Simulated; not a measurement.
# Cd6Nb2, PBE with spin-orbit coupling: a self-consistent calculation at fixed positions

Program: an electronic-structure code (development build), plane waves with its own PAW datasets. The cell is strained, with displaced atoms. It was generated, and needn't be a real material.

## Input

Lengths are in Å, energies in eV and positions fractional. Keys for the starting density, mixing and convergence are left out.

```yaml
crystal:
  lattice:
    - [4.130846, 0.059386, -4.121693]
    - [0.076346, 4.116978, 0.01696]
    - [4.165429, 0.093306, 4.156276]
  atoms:
    - { symbol: Cd, position: [0.246018, 0.497736, 0.758394] }
    - { symbol: Cd, position: [0.745413, 0.515388, 0.248194] }
    - { symbol: Cd, position: [0.008582, 0.988483, 0.496249] }
    - { symbol: Cd, position: [0.49963, 0.997939, 0.00837] }
    - { symbol: Cd, position: [0.2459, 0.496502, 0.250822] }
    - { symbol: Cd, position: [0.748984, 0.515538, 0.751174] }
    - { symbol: Nb, position: [0.011247, 0.995083, 0.994505] }
    - { symbol: Nb, position: [0.500042, 0.98921, 0.504726] }
kpoints:
  mp_grid: { grid: [3, 5, 3], shift: [0.0, 0.5, 0.5] }
magnetization:
  noncollinear: true
  spin_orbit: true
scf:
  occupations: { method: gaussian, width: 0.0381 }
hamiltonian:
  pseudopotentials: { kind: paw_fr }
  xc: pbe
basis:
  ecutwfc: 420
```

## Result

- Free energy: -58647.3504 eV per cell, -7330.9188 eV per atom (its zero depends on the PAW datasets)
- Energy extrapolated to zero smearing: -58647.3478 eV per cell
- Valence electrons: 146
- k-points at the start of the run: 23
- Spin: spinor wavefunctions, with every site's spin moment under 0.01 μB

Electrons near each atom are the smooth valence density's integral over a sphere (radii in Å: Cd 1.40, Nb 1.40). The spheres may overlap, only waves up to 11 Å⁻¹ are summed, and the values aren't ionic charges.

| Atom | Electrons |
|---|---|
| Cd 1 | 19.08 |
| Cd 2 | 19.03 |
| Cd 3 | 19.04 |
| Cd 4 | 19.05 |
| Cd 5 | 19.06 |
| Cd 6 | 19.04 |
| Nb 7 | 11.32 |
| Nb 8 | 11.30 |

Long-wave Fourier components of the smooth valence density, as its integral over the cell times exp(-iG·r), in electrons:

| h k l | d, Å | Re | Im |
|---|---|---|---|
| 0 0 1 | 5.882 | 1.16 | -0.68 |
| 1 0 0 | 5.835 | 0.23 | -1.76 |
| 1 0 1 | 4.146 | -13.8 | 0.57 |
| 1 0 -1 | 4.139 | -13.8 | -1.14 |
| 0 1 0 | 4.115 | -13.8 | 4.77 |
| 0 1 1 | 3.423 | -1.04 | -1.73 |
| 1 1 0 | 3.395 | -3.56 | -0.73 |
| 1 -1 0 | 3.331 | 2.96 | -1.72 |
| 0 1 -1 | 3.322 | -0.80 | -0.53 |
| 1 1 1 | 2.976 | -13.5 | 0.35 |
| 0 0 2 | 2.941 | -13.5 | 0.73 |
| 1 -1 -1 | 2.930 | -13.4 | 1.02 |
| 2 0 0 | 2.917 | -13.5 | -4.57 |
| 1 1 -1 | 2.906 | -13.5 | -0.10 |

This state isn't known to be the ground state.
